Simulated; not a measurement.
# Na2Cd2As2, PBEsol with spin-orbit coupling: a self-consistent calculation at fixed positions

Program: an electronic-structure code (development build), plane waves with its own PAW datasets. The cell is a known structure type with other elements put in, at an estimated volume. It was generated, and needn't be a real material.

## Input

Lengths are in Å, energies in eV and positions fractional. Keys for the starting density, mixing and convergence are left out.

```yaml
crystal:
  lattice:
    - [4.247436, 0.0, 0.0]
    - [-2.123718, 3.678391, 0.0]
    - [0.0, 0.0, 9.94923]
  atoms:
    - { symbol: Na, position: [0.0, 0.0, 0.0] }
    - { symbol: Na, position: [0.0, 0.0, 0.5] }
    - { symbol: Cd, position: [0.3333, 0.6667, 0.75] }
    - { symbol: Cd, position: [0.6666, 0.3333, 0.25] }
    - { symbol: As, position: [0.3333, 0.6667, 0.25] }
    - { symbol: As, position: [0.6666, 0.3333, 0.75] }
kpoints:
  mp_grid: { grid: [5, 5, 2], shift: [0.0, 0.0, 0.0] }
magnetization:
  noncollinear: true
  spin_orbit: true
scf:
  occupations: { method: fermi_dirac, width: 0.1283 }
hamiltonian:
  pseudopotentials: { kind: paw_fr }
  xc: pbesol
basis:
  ecutwfc: 420
```

## Result

- Free energy: -28952.5981 eV per cell, -4825.4330 eV per atom (its zero depends on the PAW datasets)
- Energy extrapolated to zero smearing: -28952.5858 eV per cell
- Valence electrons: 88
- k-points at the start of the run: 18
- Spin: spinor wavefunctions, with every site's spin moment under 0.01 μB

Electrons near each atom are the smooth valence density's integral over a sphere (radii in Å: Na 1.40, Cd 1.40, As 1.40). The spheres may overlap, only waves up to 11 Å⁻¹ are summed, and the values aren't ionic charges.

| Atom | Electrons |
|---|---|
| Na 1 | 8.15 |
| Na 2 | 8.15 |
| Cd 3 | 19.04 |
| Cd 4 | 19.04 |
| As 5 | 14.27 |
| As 6 | 14.27 |

Long-wave Fourier components of the smooth valence density, as the integral over the cell of the density times exp(-iG·r), in electrons:

| h k l | d, Å | Re | Im |
|---|---|---|---|
| 0 0 2 | 4.975 | -44.3 | 0.00 |
| 0 1 0 | 3.678 | -12.2 | 0.00 |
| 1 0 0 | 3.678 | -12.3 | -0.01 |
| 1 -1 0 | 3.678 | -12.3 | -0.01 |
| 0 1 1 | 3.450 | -6.24 | 0.00 |
| 0 1 -1 | 3.450 | 6.24 | 0.00 |
| 1 0 1 | 3.450 | 6.23 | 0.00 |
| 1 0 -1 | 3.450 | -6.23 | 0.00 |
| 1 -1 1 | 3.450 | -6.23 | 0.00 |
| 1 -1 -1 | 3.450 | 6.23 | 0.00 |
| 0 1 2 | 2.958 | 36.4 | 0.00 |
| 0 1 -2 | 2.958 | 36.4 | 0.00 |
| 1 0 2 | 2.958 | 36.5 | 0.01 |
| 1 0 -2 | 2.958 | 36.5 | 0.01 |

This state isn't known to be the ground state.
